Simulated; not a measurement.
# Ni2Se2, revPBE0: a self-consistent calculation at fixed positions

Program: an electronic-structure code (development build), plane waves with its own PAW datasets. The cell matches entry 9008904 of the Crystallography Open Database, at 1.045 times its volume per atom.

## Input

Lengths are in Å, energies in eV and positions fractional. Keys for the starting density, mixing and convergence are left out.

```yaml
crystal:
  lattice:
    - [3.71552833, 0.0, 0.0]
    - [-1.85776416, 3.21774313, 0.0]
    - [0.0, 0.0, 5.43553187]
  atoms:
    - { symbol: Ni, position: [0.0, 0.0, 0.0], spin: 2.0 }
    - { symbol: Ni, position: [0.0, 0.0, 0.5], spin: -2.0 }
    - { symbol: Se, position: [0.33333, 0.66667, 0.25] }
    - { symbol: Se, position: [0.66666, 0.33333, 0.75] }
kpoints:
  mp_grid: { grid: [6, 6, 4], shift: [0, 0, 0] }
magnetization:
  spin_polarized: true
scf:
  occupations: { method: gaussian, width: 0.0689 }
hamiltonian:
  pseudopotentials: { kind: paw }
  xc: revpbe0
basis:
  ecutwfc: 420
```

## Result

- Free energy: -22630.9230 eV per cell, -5657.7308 eV per atom (its zero depends on the PAW datasets)
- Energy extrapolated to zero smearing: -22630.9230 eV per cell
- Valence electrons: 68
- k-points at the start of the run: 24
- Spin: collinear
- Total spin moment of the cell: about 0.0 μB

Electrons near each atom are the smooth valence density's integral over a sphere (radii in Å: Ni 1.38, Se 1.40). The spheres may overlap, only waves up to 11 Å⁻¹ are summed, and the values aren't ionic charges. The spin moments are the program's own, from other spheres that don't overlap.

| Atom | Electrons | Spin moment, μB |
|---|---|---|
| Ni 1 | 17.48 | 1.40 |
| Ni 2 | 17.48 | -1.40 |
| Se 3 | 15.25 | 0.00 |
| Se 4 | 15.25 | 0.00 |

Long-wave Fourier components of the smooth valence density, as its integral over the cell times exp(-iG·r), in electrons:

| h k l | d, Å | Re | Im |
|---|---|---|---|
| 0 1 0 | 3.218 | 16.5 | 0.00 |
| 1 -1 0 | 3.218 | 16.5 | 0.00 |
| 1 0 0 | 3.218 | 16.5 | 0.00 |
| 0 1 1 | 2.769 | 17.9 | 0.00 |
| 0 1 -1 | 2.769 | -17.9 | 0.00 |
| 1 -1 1 | 2.769 | 17.9 | 0.00 |
| 1 -1 -1 | 2.769 | -17.9 | 0.00 |
| 1 0 1 | 2.769 | -17.9 | 0.00 |
| 1 0 -1 | 2.769 | 17.9 | 0.00 |
| 0 0 2 | 2.718 | 5.42 | 0.00 |
| 0 1 2 | 2.076 | 29.6 | 0.00 |
| 0 1 -2 | 2.076 | 29.6 | 0.00 |
| 1 0 2 | 2.076 | 29.6 | 0.00 |
| 1 0 -2 | 2.076 | 29.6 | 0.00 |

This state isn't known to be the ground state.
